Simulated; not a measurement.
# B2O6Li2Cd2, PBEsol: a self-consistent calculation at fixed positions

Program: an electronic-structure code (development build), plane waves with its own PAW datasets. The cell is disordered. It was generated, and needn't be a real material.

## Input

Lengths are in Å, energies in eV and positions fractional. Keys for the starting density, mixing and convergence are left out.

```yaml
crystal:
  lattice:
    - [4.573548, 0.458522, -0.276267]
    - [-0.011296, 5.764163, -0.509735]
    - [0.24235, -0.239574, 5.657085]
  atoms:
    - { symbol: B, position: [0.945305, 0.321588, 0.132332] }
    - { symbol: B, position: [0.085258, 0.880527, 0.076869] }
    - { symbol: O, position: [0.037021, 0.106173, 0.378314] }
    - { symbol: O, position: [0.71022, 0.759901, 0.953625] }
    - { symbol: O, position: [0.507448, 0.337718, 0.111542] }
    - { symbol: O, position: [0.84178, 0.661484, 0.23647] }
    - { symbol: Li, position: [0.77555, 0.889412, 0.595415] }
    - { symbol: Li, position: [0.72809, 0.403441, 0.732586] }
    - { symbol: Cd, position: [0.255958, 0.132187, 0.777605] }
    - { symbol: Cd, position: [0.302981, 0.617609, 0.442568] }
    - { symbol: O, position: [0.52318, 0.199117, 0.406405] }
    - { symbol: O, position: [0.483819, 0.999534, 0.128412] }
kpoints:
  mp_grid: { grid: [4, 3, 3], shift: [0.0, 0.5, 0.5] }
magnetization:
  spin_polarized: false
scf:
  occupations: { method: fermi_dirac }
  lower_state_search: "off"
hamiltonian:
  pseudopotentials: { kind: paw }
  xc: pbesol
basis:
  ecutwfc: 420
```

## Result

- Free energy: -20423.9804 eV per cell, -1701.9984 eV per atom (its zero depends on the PAW datasets)
- Energy extrapolated to zero smearing: -20423.8727 eV per cell
- Valence electrons: 88
- k-points at the start of the run: 19
- Spin: not polarised

Electrons near each atom are the smooth valence density's integral over a sphere (radii in Å: B 1.15, O 0.95, Li 1.40, Cd 1.40). The spheres may overlap, only waves up to 11 Å⁻¹ are summed, and the values aren't ionic charges.

| Atom | Electrons |
|---|---|
| B 1 | 2.12 |
| B 2 | 2.09 |
| O 3 | 5.40 |
| O 4 | 5.36 |
| O 5 | 5.39 |
| O 6 | 5.40 |
| Li 7 | 2.73 |
| Li 8 | 2.65 |
| Cd 9 | 18.71 |
| Cd 10 | 18.59 |
| O 11 | 5.35 |
| O 12 | 5.30 |

Long-wave Fourier components of the smooth valence density, as its integral over the cell times exp(-iG·r), in electrons:

| h k l | d, Å | Re | Im |
|---|---|---|---|
| 0 1 0 | 5.708 | 5.52 | -4.67 |
| 0 0 1 | 5.619 | -6.97 | -6.08 |
| 1 0 0 | 4.580 | -11.4 | -19.3 |
| 0 1 -1 | 4.290 | -0.84 | -16.2 |
| 0 1 1 | 3.769 | 18.9 | 5.94 |
| 1 1 0 | 3.762 | -5.95 | 0.11 |
| 1 0 -1 | 3.565 | -9.67 | 10.8 |
| 1 0 1 | 3.536 | 7.76 | 15.5 |
| 1 -1 0 | 3.409 | 10.9 | -7.17 |
| 1 1 -1 | 3.268 | -32.5 | 2.16 |
| 1 -1 1 | 3.010 | 13.6 | -3.61 |
| 1 1 1 | 3.001 | -5.21 | -19.6 |
| 0 2 0 | 2.854 | -5.82 | -26.7 |
| 1 -1 -1 | 2.827 | 0.11 | -24.7 |

This state isn't known to be the ground state.
